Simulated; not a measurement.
# Si4Nb4Ir4, PBE: a self-consistent calculation at fixed positions

Program: an electronic-structure code (development build), plane waves with its own PAW datasets. The cell is strained, with displaced atoms. It was generated, and needn't be a real material.

## Input

Lengths are in Å, energies in eV and positions fractional. Keys for the starting density, mixing and convergence are left out.

```yaml
crystal:
  lattice:
    - [6.318998, 0.009212, 0.013385]
    - [0.005451, 3.80015, -0.016976]
    - [0.01519, -0.032553, 7.008116]
  atoms:
    - { symbol: Si, position: [0.724801, 0.247221, 0.372815] }
    - { symbol: Si, position: [0.768021, 0.765678, 0.883509] }
    - { symbol: Si, position: [0.242319, 0.247284, 0.11386] }
    - { symbol: Si, position: [0.268471, 0.75343, 0.626551] }
    - { symbol: Nb, position: [0.970537, 0.24463, 0.671629] }
    - { symbol: Nb, position: [0.528928, 0.745655, 0.1788] }
    - { symbol: Nb, position: [0.48475, 0.251377, 0.83129] }
    - { symbol: Nb, position: [0.029847, 0.75382, 0.328221] }
    - { symbol: Ir, position: [0.351569, 0.269107, 0.434495] }
    - { symbol: Ir, position: [0.145695, 0.750507, 0.936999] }
    - { symbol: Ir, position: [0.859583, 0.245687, 0.058742] }
    - { symbol: Ir, position: [0.643868, 0.737522, 0.560462] }
kpoints:
  mp_grid: { grid: [3, 5, 3], shift: [0.0, 0.5, 0.0] }
magnetization:
  spin_polarized: false
scf:
  occupations: { method: fermi_dirac }
  lower_state_search: "off"
hamiltonian:
  pseudopotentials: { kind: paw }
  xc: pbe
basis:
  ecutwfc: 420
```

## Result

- Free energy: -68502.7952 eV per cell, -5708.5663 eV per atom (its zero depends on the PAW datasets)
- Energy extrapolated to zero smearing: -68502.7144 eV per cell
- Valence electrons: 136
- k-points at the start of the run: 23
- Spin: not polarised

Electrons near each atom are the smooth valence density's integral over a sphere (radii in Å: Si 1.40, Nb 1.40, Ir 1.40). The spheres may overlap, only waves up to 11 Å⁻¹ are summed, and the values aren't ionic charges.

| Atom | Electrons |
|---|---|
| Si 1 | 4.49 |
| Si 2 | 4.53 |
| Si 3 | 4.49 |
| Si 4 | 4.46 |
| Nb 5 | 11.48 |
| Nb 6 | 11.55 |
| Nb 7 | 11.52 |
| Nb 8 | 11.46 |
| Ir 9 | 16.54 |
| Ir 10 | 16.57 |
| Ir 11 | 16.57 |
| Ir 12 | 16.52 |

Long-wave Fourier components of the smooth valence density, as the integral over the cell of the density times exp(-iG·r), in electrons:

| h k l | d, Å | Re | Im |
|---|---|---|---|
| 0 0 1 | 7.008 | 0.22 | -0.38 |
| 1 0 0 | 6.319 | -0.04 | 0.31 |
| 1 0 1 | 4.703 | 12.6 | 0.79 |
| 1 0 -1 | 4.683 | 14.4 | -0.33 |
| 0 1 0 | 3.800 | -1.55 | 0.04 |
| 0 0 2 | 3.504 | 15.0 | 1.55 |
| 0 1 -1 | 3.353 | -4.09 | -1.14 |
| 0 1 1 | 3.328 | 8.24 | -0.33 |
| 1 1 0 | 3.261 | 2.75 | 0.36 |
| 1 -1 0 | 3.252 | 1.70 | 0.99 |
| 2 0 0 | 3.159 | 11.9 | -1.17 |
| 1 0 2 | 3.070 | 22.4 | -0.70 |
| 1 0 -2 | 3.059 | -20.7 | 0.51 |
| 1 1 -1 | 2.963 | 22.1 | -0.50 |

This state isn't known to be the ground state.
